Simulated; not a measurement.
# SmBa2SbO6, PBE: a self-consistent calculation at fixed positions

Program: an electronic-structure code (development build), plane waves with its own PAW datasets. The cell is strained, with displaced atoms. It was generated, and needn't be a real material.

## Input

Lengths are in Å, energies in eV and positions fractional. Keys for the starting density, mixing and convergence are left out.

```yaml
crystal:
  lattice:
    - [0.049045, 4.199633, 4.2529]
    - [4.290006, 0.037406, 4.26454]
    - [4.28624, 4.207507, 0.041172]
  atoms:
    - { symbol: Sm, position: [0.479464, 0.513, 0.519965] }
    - { symbol: Ba, position: [0.246968, 0.274405, 0.226863] }
    - { symbol: Ba, position: [0.76571, 0.721826, 0.731715] }
    - { symbol: Sb, position: [0.990624, 0.000788, 0.000792] }
    - { symbol: O, position: [0.765861, 0.217882, 0.226727] }
    - { symbol: O, position: [0.261892, 0.750527, 0.244712] }
    - { symbol: O, position: [0.205772, 0.799684, 0.759466] }
    - { symbol: O, position: [0.717523, 0.248029, 0.753804] }
    - { symbol: O, position: [0.248493, 0.25883, 0.740311] }
    - { symbol: O, position: [0.750483, 0.726945, 0.241582] }
kpoints:
  mp_grid: { grid: [4, 4, 4], shift: [0.5, 0.0, 0.5] }
magnetization:
  spin_polarized: true
scf:
  occupations: { method: fermi_dirac, width: 0.1418 }
hamiltonian:
  pseudopotentials: { kind: paw }
  xc: pbe
basis:
  ecutwfc: 420
```

## Result

- Free energy: -30040.7027 eV per cell, -3004.0703 eV per atom (its zero depends on the PAW datasets)
- Energy extrapolated to zero smearing: -30040.5548 eV per cell
- Valence electrons: 87
- k-points at the start of the run: 32
- Spin: collinear
- Total spin moment of the cell: about 5.0 μB

Electrons near each atom are the smooth valence density's integral over a sphere (radii in Å: Sm 1.40, Ba 1.40, Sb 1.40, O 0.95). The spheres may overlap, only waves up to 11 Å⁻¹ are summed, and the values aren't ionic charges. The spin moments are the program's own, from other spheres that don't overlap.

| Atom | Electrons | Spin moment, μB |
|---|---|---|
| Sm 1 | 14.51 | 4.64 |
| Ba 2 | 7.37 | 0.00 |
| Ba 3 | 7.36 | 0.00 |
| Sb 4 | 13.71 | 0.01 |
| O 5 | 5.72 | 0.00 |
| O 6 | 5.69 | -0.01 |
| O 7 | 5.76 | -0.01 |
| O 8 | 5.74 | -0.02 |
| O 9 | 5.70 | -0.01 |
| O 10 | 5.69 | -0.02 |

Long-wave Fourier components of the smooth valence density, as its integral over the cell times exp(-iG·r), in electrons:

| h k l | d, Å | Re | Im |
|---|---|---|---|
| 1 1 1 | 4.932 | 0.15 | 1.57 |
| 0 1 0 | 4.873 | -0.85 | 0.70 |
| 0 0 1 | 4.868 | 1.10 | 1.52 |
| 1 0 0 | 4.856 | 0.83 | -0.83 |
| 0 1 1 | 4.263 | 22.4 | -2.75 |
| 1 1 0 | 4.238 | 21.7 | 2.02 |
| 1 0 1 | 4.185 | 21.7 | 0.94 |
| 1 2 1 | 3.024 | 16.0 | -1.09 |
| 1 1 2 | 3.002 | 15.1 | -0.15 |
| 2 1 1 | 2.988 | 15.4 | 1.11 |
| 1 0 -1 | 2.987 | 14.9 | 2.26 |
| 1 -1 0 | 2.971 | 15.6 | -0.05 |
| 0 1 -1 | 2.967 | 14.7 | -1.17 |
| 1 2 2 | 2.583 | -7.01 | 1.48 |

This state isn't known to be the ground state. An open f shell has many self-consistent states, and a run often ends in a higher one.
